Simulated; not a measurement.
# Ge4Nb2, r2SCAN: a self-consistent calculation at fixed positions

Program: an electronic-structure code (development build), plane waves with its own PAW datasets. The cell is a known structure type with other elements put in, at an estimated volume. It was generated, and needn't be a real material.

## Input

Lengths are in Å, energies in eV and positions fractional. Keys for the starting density, mixing and convergence are left out.

```yaml
crystal:
  lattice:
    - [0.0, 3.247016, 0.0]
    - [4.569974, -1.623508, 0.0]
    - [-0.84774, 1.623508, -6.439307]
  atoms:
    - { symbol: Ge, position: [0.4052, 0.6976, 0.8872] }
    - { symbol: Ge, position: [0.5948, 0.3024, 0.1128] }
    - { symbol: Ge, position: [0.8526, 0.2398, 0.5346] }
    - { symbol: Ge, position: [0.1474, 0.7602, 0.4654] }
    - { symbol: Nb, position: [0.1522, 0.114, 0.8096] }
    - { symbol: Nb, position: [0.8478, 0.886, 0.1904] }
kpoints:
  mp_grid: { grid: [6, 4, 3], shift: [0.5, 0.5, 0.5] }
magnetization:
  spin_polarized: false
scf:
  occupations: { method: fermi_dirac, width: 0.028 }
  lower_state_search: "off"
hamiltonian:
  pseudopotentials: { kind: paw }
  xc: r2scan
basis:
  ecutwfc: 500
```

## Result

- Free energy: -26337.1811 eV per cell, -4389.5302 eV per atom (its zero depends on the PAW datasets)
- Energy extrapolated to zero smearing: -26337.1740 eV per cell
- Valence electrons: 82
- k-points at the start of the run: 36
- Spin: not polarised

Electrons near each atom are the smooth valence density's integral over a sphere (radii in Å: Ge 1.40, Nb 1.40). The spheres may overlap, only waves up to 11 Å⁻¹ are summed, and the values aren't ionic charges.

| Atom | Electrons |
|---|---|
| Ge 1 | 13.33 |
| Ge 2 | 13.33 |
| Ge 3 | 13.31 |
| Ge 4 | 13.31 |
| Nb 5 | 11.89 |
| Nb 6 | 11.89 |

Long-wave Fourier components of the smooth valence density, as the integral over the cell of the density times exp(-iG·r), in electrons:

| h k l | d, Å | Re | Im |
|---|---|---|---|
| 0 0 1 | 6.439 | 2.64 | 0.00 |
| 0 1 0 | 4.531 | 8.47 | 0.00 |
| 0 1 -1 | 3.957 | -3.82 | 0.00 |
| 0 1 1 | 3.497 | -0.75 | 0.00 |
| 0 0 2 | 3.220 | 10.5 | 0.00 |
| 1 0 0 | 3.004 | 3.51 | 0.00 |
| 1 -1 1 | 3.004 | 3.51 | 0.00 |
| 1 0 1 | 2.945 | -6.58 | 0.00 |
| 1 -1 0 | 2.945 | -6.58 | 0.00 |
| 0 1 -2 | 2.803 | 12.9 | 0.00 |
| 1 0 -1 | 2.543 | -30.6 | 0.00 |
| 1 -1 2 | 2.543 | -30.6 | 0.00 |
| 0 1 2 | 2.476 | -24.2 | 0.00 |
| 1 0 2 | 2.440 | 23.6 | 0.00 |

This state isn't known to be the ground state.
